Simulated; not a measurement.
# K4Re2B3, r2SCAN: a self-consistent calculation at fixed positions

Program: an electronic-structure code (development build), plane waves with its own PAW datasets. The cell is a crystal's, with a point defect. It was generated, and needn't be a real material.

## Input

Lengths are in Å, energies in eV and positions fractional. Keys for the starting density, mixing and convergence are left out.

```yaml
crystal:
  lattice:
    - [7.095874, 0.176164, 0.264278]
    - [0.176164, 6.652649, 0.04516]
    - [0.142893, 0.024417, 3.807814]
  atoms:
    - { symbol: K, position: [0.172027, 0.691399, 0.483526] }
    - { symbol: K, position: [0.316448, 0.17905, 0.484998] }
    - { symbol: K, position: [0.820968, 0.325637, 0.527724] }
    - { symbol: K, position: [0.714109, 0.839595, 0.497687] }
    - { symbol: Re, position: [0.992206, 0.038403, 0.074326] }
    - { symbol: Re, position: [0.500093, 0.485687, 0.002599] }
    - { symbol: B, position: [0.363731, 0.894589, 0.976825] }
    - { symbol: B, position: [0.622771, 0.119804, 0.97628] }
    - { symbol: B, position: [0.914907, 0.615175, 0.002793] }
kpoints:
  mp_grid: { grid: [3, 3, 5], shift: [0.5, 0.5, 0.5] }
magnetization:
  spin_polarized: false
scf:
  occupations: { method: fermi_dirac }
  lower_state_search: "off"
hamiltonian:
  pseudopotentials: { kind: paw }
  xc: r2scan
basis:
  ecutwfc: 500
```

## Result

- Free energy: -28379.0305 eV per cell, -3153.2256 eV per atom (its zero depends on the PAW datasets)
- Energy extrapolated to zero smearing: -28378.8205 eV per cell
- Valence electrons: 75
- k-points at the start of the run: 23
- Spin: not polarised

Electrons near each atom are the smooth valence density's integral over a sphere (radii in Å: K 1.40, Re 1.40, B 1.15). The spheres may overlap, only waves up to 11 Å⁻¹ are summed, and the values aren't ionic charges.

| Atom | Electrons |
|---|---|
| K 1 | 8.06 |
| K 2 | 8.05 |
| K 3 | 8.13 |
| K 4 | 8.07 |
| Re 5 | 13.31 |
| Re 6 | 13.22 |
| B 7 | 2.23 |
| B 8 | 2.33 |
| B 9 | 2.17 |

Long-wave Fourier components of the smooth valence density, as its integral over the cell times exp(-iG·r), in electrons:

| h k l | d, Å | Re | Im |
|---|---|---|---|
| 1 0 0 | 7.074 | 0.78 | 2.51 |
| 0 1 0 | 6.646 | 2.82 | -2.89 |
| 1 1 0 | 4.971 | 16.5 | 1.08 |
| 1 -1 0 | 4.726 | 13.5 | -1.61 |
| 0 0 1 | 3.800 | 0.72 | -4.35 |
| 2 0 0 | 3.537 | 3.89 | 3.66 |
| 1 0 1 | 3.456 | -4.83 | -3.25 |
| 0 2 0 | 3.323 | 4.52 | -2.59 |
| 0 1 1 | 3.313 | -0.68 | -5.77 |
| 0 1 -1 | 3.284 | -0.85 | 2.04 |
| 1 0 -1 | 3.248 | -1.56 | 4.49 |
| 2 1 0 | 3.190 | 8.54 | -3.05 |
| 1 1 1 | 3.110 | 18.5 | -4.94 |
| 1 2 0 | 3.068 | -14.5 | -3.77 |

This state isn't known to be the ground state.
